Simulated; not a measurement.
# Sr2CuO2Cl2, LDA with spin-orbit coupling: a self-consistent calculation at fixed positions

Program: an electronic-structure code (development build), plane waves with its own PAW datasets. The cell matches entry 2002194 of the Crystallography Open Database, at 1.032 times its volume per atom.

## Input

Lengths are in Å, energies in eV and positions fractional. Keys for the starting density, mixing and convergence are left out.

```yaml
crystal:
  lattice:
    - [-2.00827337, 2.00827337, 7.89061975]
    - [2.00827337, -2.00827337, 7.89061975]
    - [2.00827337, 2.00827337, -7.89061975]
  atoms:
    - { symbol: Sr, position: [0.3922, 0.3922, 0.0] }
    - { symbol: Sr, position: [0.6078, 0.6078, 0.0] }
    - { symbol: Cu, position: [0.0, 0.0, 0.0], spin: 1, spin_axis: [0.23947, 0.23947, -0.94091] }
    - { symbol: O, position: [0.5, 0.0, 0.5] }
    - { symbol: O, position: [0.0, 0.5, 0.5] }
    - { symbol: Cl, position: [0.1832, 0.1832, 0.0] }
    - { symbol: Cl, position: [0.8168, 0.8168, 0.0] }
kpoints:
  mp_grid: { grid: [5, 5, 6], shift: [0.0, 0.0, 0.5] }
magnetization:
  noncollinear: true
  spin_orbit: true
scf:
  occupations: { method: cold, width: 0.046 }
hamiltonian:
  pseudopotentials: { kind: paw_fr }
  xc: lda
basis:
  ecutwfc: 420
```

## Result

- Free energy: -16654.5708 eV per cell, -2379.2244 eV per atom (its zero depends on the PAW datasets)
- Energy extrapolated to zero smearing: -16654.5709 eV per cell
- Valence electrons: 65
- k-points at the start of the run: 45
- Spin: spinor wavefunctions, with every site's spin moment under 0.01 μB

Electrons near each atom are the smooth valence density's integral over a sphere (radii in Å: Sr 1.40, Cu 1.40, O 0.95, Cl 1.28). The spheres may overlap, only waves up to 11 Å⁻¹ are summed, and the values aren't ionic charges.

| Atom | Electrons |
|---|---|
| Sr 1 | 8.03 |
| Sr 2 | 8.03 |
| Cu 3 | 18.84 |
| O 4 | 5.61 |
| O 5 | 5.61 |
| Cl 6 | 6.20 |
| Cl 7 | 6.20 |

Long-wave Fourier components of the smooth valence density, as its integral over the cell times exp(-iG·r), in electrons:

| h k l | d, Å | Re | Im |
|---|---|---|---|
| 1 1 -1 | 7.891 | 25.0 | 0.00 |
| 2 2 -2 | 3.945 | 14.3 | 0.00 |
| 0 1 0 | 3.893 | 10.4 | 0.00 |
| 0 1 -1 | 3.893 | 10.4 | 0.00 |
| 1 0 0 | 3.893 | 10.4 | 0.00 |
| 1 0 -1 | 3.893 | 10.4 | 0.00 |
| 1 2 -1 | 3.192 | 11.9 | 0.00 |
| 1 2 -2 | 3.192 | 11.9 | 0.00 |
| 2 1 -2 | 3.192 | 11.9 | 0.00 |
| 2 1 -1 | 3.192 | 11.9 | 0.00 |
| 0 0 1 | 2.840 | 20.6 | 0.00 |
| 1 -1 0 | 2.840 | 20.6 | 0.00 |
| 0 2 -1 | 2.672 | 3.27 | 0.00 |
| 1 1 0 | 2.672 | 3.27 | 0.00 |

This state isn't known to be the ground state.
